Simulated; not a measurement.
# Re4Si4, PBE: a self-consistent calculation at fixed positions

Program: an electronic-structure code (development build), plane waves with its own PAW datasets. The cell is strained, with displaced atoms. It was generated, and needn't be a real material.

## Input

Lengths are in Å, energies in eV and positions fractional. Keys for the starting density, mixing and convergence are left out.

```yaml
crystal:
  lattice:
    - [4.758902, -0.023156, 0.034086]
    - [-0.023156, 4.598421, -0.035731]
    - [0.034086, -0.035731, 4.655148]
  atoms:
    - { symbol: Re, position: [0.124698, 0.145991, 0.132309] }
    - { symbol: Re, position: [0.393377, 0.871534, 0.663928] }
    - { symbol: Re, position: [0.622272, 0.386192, 0.860197] }
    - { symbol: Re, position: [0.890028, 0.635395, 0.402608] }
    - { symbol: Si, position: [0.806049, 0.823911, 0.847055] }
    - { symbol: Si, position: [0.679366, 0.148528, 0.350894] }
    - { symbol: Si, position: [0.330558, 0.632717, 0.180942] }
    - { symbol: Si, position: [0.164409, 0.3119, 0.638528] }
kpoints:
  mp_grid: { grid: [4, 4, 4], shift: [0.0, 0.0, 0.5] }
magnetization:
  spin_polarized: false
scf:
  occupations: { method: fermi_dirac }
  lower_state_search: "off"
hamiltonian:
  pseudopotentials: { kind: paw }
  xc: pbe
basis:
  ecutwfc: 420
```

## Result

- Free energy: -46014.7226 eV per cell, -5751.8403 eV per atom (its zero depends on the PAW datasets)
- Energy extrapolated to zero smearing: -46014.6467 eV per cell
- Valence electrons: 76
- k-points at the start of the run: 32
- Spin: not polarised

Electrons near each atom are the smooth valence density's integral over a sphere (radii in Å: Re 1.40, Si 1.40). The spheres may overlap, only waves up to 11 Å⁻¹ are summed, and the values aren't ionic charges.

| Atom | Electrons |
|---|---|
| Re 1 | 14.22 |
| Re 2 | 14.41 |
| Re 3 | 14.37 |
| Re 4 | 14.37 |
| Si 5 | 4.85 |
| Si 6 | 4.29 |
| Si 7 | 4.34 |
| Si 8 | 4.49 |

Long-wave Fourier components of the smooth valence density, as the integral over the cell of the density times exp(-iG·r), in electrons:

| h k l | d, Å | Re | Im |
|---|---|---|---|
| 1 0 0 | 4.758 | -0.40 | 0.34 |
| 0 0 1 | 4.654 | -0.84 | 3.37 |
| 0 1 0 | 4.598 | -1.37 | 0.09 |
| 1 0 1 | 3.352 | -3.85 | -20.1 |
| 1 -1 0 | 3.323 | 0.97 | -12.9 |
| 1 0 -1 | 3.304 | -0.30 | 16.1 |
| 0 1 -1 | 3.296 | 3.33 | -14.8 |
| 1 1 0 | 3.291 | -2.34 | -14.8 |
| 0 1 1 | 3.246 | -1.69 | -15.1 |
| 1 -1 1 | 2.732 | 11.5 | -7.72 |
| 1 1 -1 | 2.688 | 8.42 | -9.96 |
| 1 1 1 | 2.686 | 12.8 | 5.41 |
| 1 -1 -1 | 2.678 | 8.15 | 10.3 |
| 2 0 0 | 2.379 | 1.84 | -0.39 |

This state isn't known to be the ground state.
